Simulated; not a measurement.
# Bi4Au2, PBE0: a self-consistent calculation at fixed positions

Program: an electronic-structure code (development build), plane waves with its own PAW datasets. The cell is a known structure type with other elements put in, then strained and with its atoms displaced. It was generated, and needn't be a real material.

## Input

Lengths are in Å, energies in eV and positions fractional. Keys for the starting density, mixing and convergence are left out.

```yaml
crystal:
  lattice:
    - [2.455262, 4.199621, 0.040982]
    - [-2.437289, 4.189244, -0.008739]
    - [0.089975, 0.033686, 8.766979]
  atoms:
    - { symbol: Bi, position: [0.300177, 0.305399, 0.271882] }
    - { symbol: Bi, position: [0.71198, 0.626341, 0.752421] }
    - { symbol: Au, position: [0.000163, 0.015634, 0.008981] }
    - { symbol: Au, position: [0.991609, 0.017003, 0.511077] }
    - { symbol: Bi, position: [0.295967, 0.32666, 0.734619] }
    - { symbol: Bi, position: [0.674873, 0.658172, 0.218907] }
kpoints:
  mp_grid: { grid: [3, 3, 1], shift: [0, 0, 0] }
magnetization:
  spin_polarized: false
scf:
  occupations: { method: fermi_dirac }
hamiltonian:
  pseudopotentials: { kind: paw }
  xc: pbe0
basis:
  ecutwfc: 420
```

## Result

The hybrid ran on the mesh above. Its free energy and density were then corrected to a 4×4×2 mesh, by adding the change that a PBE run showed between the two meshes.

- Free energy: -75882.4723 eV per cell, -12647.0787 eV per atom (its zero depends on the PAW datasets)
- Valence electrons: 98
- k-points at the start of the run: 5
- Spin: not polarised

Electrons near each atom are the smooth valence density's integral over a sphere (radii in Å: Bi 1.40, Au 1.40). The spheres may overlap, only waves up to 11 Å⁻¹ are summed, and the values aren't ionic charges.

| Atom | Electrons |
|---|---|
| Bi 1 | 12.87 |
| Bi 2 | 12.96 |
| Au 3 | 17.67 |
| Au 4 | 17.68 |
| Bi 5 | 12.96 |
| Bi 6 | 12.87 |

Long-wave Fourier components of the smooth valence density, as its integral over the cell times exp(-iG·r), in electrons:

| h k l | d, Å | Re | Im |
|---|---|---|---|
| 0 0 1 | 8.765 | -0.31 | 0.55 |
| 0 0 2 | 4.383 | -11.5 | -6.68 |
| 1 0 0 | 4.233 | 16.0 | 0.27 |
| 0 1 0 | 4.218 | 7.87 | -5.90 |
| 1 1 0 | 4.194 | 2.95 | -6.48 |
| 1 0 1 | 3.845 | -1.07 | 5.75 |
| 0 1 -1 | 3.821 | -0.84 | 6.57 |
| 1 1 1 | 3.795 | -0.17 | -3.42 |
| 0 1 1 | 3.781 | 0.39 | 1.27 |
| 1 0 -1 | 3.780 | 0.70 | 0.81 |
| 1 1 -1 | 3.772 | 1.50 | -4.28 |
| 1 0 2 | 3.078 | 37.0 | -0.82 |
| 0 1 -2 | 3.060 | 36.8 | 1.40 |
| 1 1 2 | 3.042 | 40.2 | -1.05 |

This state isn't known to be the ground state.
